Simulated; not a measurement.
# F5KLaCs2, PBE: a self-consistent calculation at fixed positions

Program: an electronic-structure code (development build), plane waves with its own PAW datasets. The cell is a crystal's, with a point defect. It was generated, and needn't be a real material.

## Input

Lengths are in Å, energies in eV and positions fractional. Keys for the starting density, mixing and convergence are left out.

```yaml
crystal:
  lattice:
    - [-0.007137, 4.937644, 4.947822]
    - [4.888549, -0.00347, 4.944155]
    - [4.88115, 4.926578, 0.00393]
  atoms:
    - { symbol: F, position: [0.270782, 0.78316, 0.176722] }
    - { symbol: F, position: [0.222668, 0.77001, 0.774429] }
    - { symbol: F, position: [0.78298, 0.226187, 0.804505] }
    - { symbol: F, position: [0.248847, 0.212203, 0.800123] }
    - { symbol: F, position: [0.747637, 0.771014, 0.21727] }
    - { symbol: K, position: [0.502389, 0.496565, 0.473038] }
    - { symbol: La, position: [0.016693, 0.943315, 0.008875] }
    - { symbol: Cs, position: [0.320268, 0.204101, 0.261657] }
    - { symbol: Cs, position: [0.777642, 0.760655, 0.778177] }
kpoints:
  mp_grid: { grid: [3, 3, 3], shift: [0.5, 0.0, 0.0] }
magnetization:
  spin_polarized: false
scf:
  occupations: { method: fermi_dirac }
  lower_state_search: "off"
hamiltonian:
  pseudopotentials: { kind: paw }
  xc: pbe
basis:
  ecutwfc: 420
```

## Result

- Free energy: -23182.8931 eV per cell, -2575.8770 eV per atom (its zero depends on the PAW datasets)
- Energy extrapolated to zero smearing: -23182.8567 eV per cell
- Valence electrons: 73
- k-points at the start of the run: 14
- Spin: not polarised

Electrons near each atom are the smooth valence density's integral over a sphere (radii in Å: F 0.96, K 1.40, La 1.40, Cs 1.40). The spheres may overlap, only waves up to 11 Å⁻¹ are summed, and the values aren't ionic charges.

| Atom | Electrons |
|---|---|
| F 1 | 6.73 |
| F 2 | 6.77 |
| F 3 | 6.70 |
| F 4 | 6.66 |
| F 5 | 6.72 |
| K 6 | 7.85 |
| La 7 | 8.62 |
| Cs 8 | 6.68 |
| Cs 9 | 6.69 |

Long-wave Fourier components of the smooth valence density, as its integral over the cell times exp(-iG·r), in electrons:

| h k l | d, Å | Re | Im |
|---|---|---|---|
| 1 0 0 | 5.692 | 0.50 | -6.74 |
| 0 1 0 | 5.686 | 8.02 | 9.25 |
| 1 1 1 | 5.681 | 2.37 | 6.58 |
| 0 0 1 | 5.675 | 11.0 | 4.92 |
| 1 1 0 | 4.944 | 9.09 | 0.96 |
| 1 0 1 | 4.934 | 11.1 | 5.51 |
| 0 1 1 | 4.888 | 22.0 | 5.67 |
| 2 1 1 | 3.495 | 0.19 | 0.41 |
| 0 1 -1 | 3.490 | 3.16 | 2.97 |
| 1 -1 0 | 3.478 | 11.5 | -6.03 |
| 1 2 1 | 3.476 | 11.3 | 0.84 |
| 1 0 -1 | 3.476 | 11.8 | -7.84 |
| 1 1 2 | 3.467 | 13.4 | 1.11 |
| 2 1 0 | 2.980 | -2.35 | -4.69 |

This state isn't known to be the ground state.
